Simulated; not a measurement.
# Cl4Os, ωPBEh: a self-consistent calculation at fixed positions

Program: an electronic-structure code (development build), plane waves with its own PAW datasets. The cell matches entry 4343760 of the Crystallography Open Database, at 1.028 times its volume per atom.

## Input

Lengths are in Å, energies in eV and positions fractional. Keys for the starting density, mixing and convergence are left out.

```yaml
crystal:
  lattice:
    - [4.00076078, 4.20107634, 0.0]
    - [4.00076078, -4.20107634, 0.0]
    - [0.0, 0.0, -3.59256108]
  atoms:
    - { symbol: Cl, position: [0.1894, 0.8106, 0.5] }
    - { symbol: Cl, position: [0.8106, 0.1894, 0.5] }
    - { symbol: Os, position: [0.0, 0.0, 0.0], spin: 2.0 }
    - { symbol: Cl, position: [0.2852, 0.2852, 0.0] }
    - { symbol: Cl, position: [0.7148, 0.7148, 0.0] }
kpoints:
  mp_grid: { grid: [2, 2, 3], shift: [0, 0, 0] }
magnetization:
  spin_polarized: true
scf:
  occupations: { method: fermi_dirac, width: 0.04 }
hamiltonian:
  pseudopotentials: { kind: paw }
  xc: wpbeh
basis:
  ecutwfc: 420
```

## Result

The hybrid ran on the mesh above. Its free energy and density were then corrected to a 3×3×5 mesh, by adding the change that a PBE run showed between the two meshes.

- Free energy: -15701.0495 eV per cell, -3140.2099 eV per atom (its zero depends on the PAW datasets)
- Valence electrons: 44
- k-points at the start of the run: 6
- Spin: collinear
- Total spin moment of the cell: about 2.0 μB

Electrons near each atom are the smooth valence density's integral over a sphere (radii in Å: Cl 1.28, Os 1.40). The spheres may overlap, only waves up to 11 Å⁻¹ are summed, and the values aren't ionic charges. The spin moments are the program's own, from other spheres that don't overlap.

| Atom | Electrons | Spin moment, μB |
|---|---|---|
| Cl 1 | 6.27 | 0.01 |
| Cl 2 | 6.27 | 0.01 |
| Os 3 | 14.76 | 1.15 |
| Cl 4 | 6.25 | 0.16 |
| Cl 5 | 6.25 | 0.16 |

Long-wave Fourier components of the smooth valence density, as its integral over the cell times exp(-iG·r), in electrons:

| h k l | d, Å | Re | Im |
|---|---|---|---|
| 0 1 0 | 5.794 | 15.1 | 0.00 |
| 1 0 0 | 5.794 | 15.1 | 0.00 |
| 1 -1 0 | 4.201 | 14.3 | 0.00 |
| 1 1 0 | 4.001 | 11.8 | 0.00 |
| 0 0 1 | 3.593 | 10.3 | 0.00 |
| 0 1 1 | 3.053 | 4.91 | 0.00 |
| 0 1 -1 | 3.053 | 4.91 | 0.00 |
| 1 0 1 | 3.053 | 4.91 | 0.00 |
| 1 0 -1 | 3.053 | 4.91 | 0.00 |
| 0 2 0 | 2.897 | -2.06 | 0.00 |
| 2 0 0 | 2.897 | -2.06 | 0.00 |
| 1 -1 1 | 2.730 | 18.3 | 0.00 |
| 1 -1 -1 | 2.730 | 18.3 | 0.00 |
| 1 1 1 | 2.673 | -3.17 | 0.00 |

This state isn't known to be the ground state.
